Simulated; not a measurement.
# Sn2F4N4H8, PBE: a self-consistent calculation at fixed positions

Program: an electronic-structure code (development build), plane waves with its own PAW datasets. The cell is a slab in vacuum. It was generated, and needn't be a real material.

## Input

Lengths are in Å, energies in eV and positions fractional. Keys for the starting density, mixing and convergence are left out.

```yaml
crystal:
  lattice:
    - [3.236698, 0.0, 0.0]
    - [-1.68868, 8.333541, 0.0]
    - [0.0, 0.0, 21.1044949]
  atoms:
    - { symbol: Sn, position: [0.043453, 0.077313, 0.37763884] }
    - { symbol: Sn, position: [0.264215, 0.56085, 0.5272719] }
    - { symbol: F, position: [0.927303, 0.852858, 0.38342432] }
    - { symbol: F, position: [0.180444, 0.321681, 0.52698374] }
    - { symbol: F, position: [0.144839, 0.330341, 0.37202338] }
    - { symbol: F, position: [0.347253, 0.80331, 0.53310927] }
    - { symbol: "N", position: [0.784409, 0.554197, 0.46253167] }
    - { symbol: "N", position: [0.973922, 0.025335, 0.6102538] }
    - { symbol: "N", position: [0.523189, 0.074499, 0.44830424] }
    - { symbol: "N", position: [0.727534, 0.54741, 0.59461273] }
    - { symbol: H, position: [0.693737, 0.460315, 0.43194397] }
    - { symbol: H, position: [0.92631, 0.931363, 0.58090254] }
    - { symbol: H, position: [0.596218, 0.180992, 0.48146299] }
    - { symbol: H, position: [0.794635, 0.645189, 0.62797662] }
    - { symbol: H, position: [0.800037, 0.657802, 0.43655528] }
    - { symbol: H, position: [0.04016, 0.133337, 0.58779914] }
    - { symbol: H, position: [0.443351, 0.990974, 0.47471646] }
    - { symbol: H, position: [0.690109, 0.451055, 0.62018682] }
kpoints:
  mp_grid: { grid: [6, 2, 1], shift: [0.0, 0.0, 0.0] }
magnetization:
  spin_polarized: false
scf:
  occupations: { method: fermi_dirac }
hamiltonian:
  pseudopotentials: { kind: paw }
  xc: pbe
basis:
  ecutwfc: 420
efield:
  axis: 3
  dipole_correction: true
```

## Result

- Free energy: -16945.0062 eV per cell, -941.3892 eV per atom (its zero depends on the PAW datasets)
- Energy extrapolated to zero smearing: -16944.9869 eV per cell
- Valence electrons: 84
- k-points at the start of the run: 8
- Spin: not polarised

Electrons near each atom are the smooth valence density's integral over a sphere (radii in Å: Sn 1.40, F 0.96, N 1.02, H 0.66). The spheres may overlap, only waves up to 11 Å⁻¹ are summed, and the values aren't ionic charges.

| Atom | Electrons |
|---|---|
| Sn 1 | 12.50 |
| Sn 2 | 12.73 |
| F 3 | 6.74 |
| F 4 | 6.72 |
| F 5 | 6.63 |
| F 6 | 6.70 |
| N 7 | 5.37 |
| N 8 | 4.97 |
| N 9 | 5.33 |
| N 10 | 5.35 |
| H 11 | 0.93 |
| H 12 | 1.00 |
| H 13 | 0.76 |
| H 14 | 0.85 |
| H 15 | 0.93 |
| H 16 | 0.96 |
| H 17 | 1.21 |
| H 18 | 1.05 |

Long-wave Fourier components of the smooth valence density, as its integral over the cell times exp(-iG·r), in electrons:

| h k l | d, Å | Re | Im |
|---|---|---|---|
| 0 0 1 | 21.105 | -71.5 | -9.78 |
| 0 0 2 | 10.552 | 41.0 | 11.6 |
| 0 1 0 | 8.334 | -0.54 | -1.46 |
| 0 1 1 | 7.751 | -2.78 | -9.96 |
| 0 1 -1 | 7.751 | 10.1 | 9.14 |
| 0 0 3 | 7.035 | -8.63 | -3.38 |
| 0 1 2 | 6.540 | -1.58 | 19.2 |
| 0 1 -2 | 6.540 | -20.1 | -10.2 |
| 0 1 3 | 5.376 | 9.83 | -21.4 |
| 0 1 -3 | 5.376 | 24.8 | 6.08 |
| 0 0 4 | 5.276 | -10.6 | -10.2 |
| 0 1 4 | 4.458 | -15.8 | 15.8 |
| 0 1 -4 | 4.458 | -22.0 | -1.14 |
| 0 0 5 | 4.221 | 11.6 | 21.1 |

This state isn't known to be the ground state.
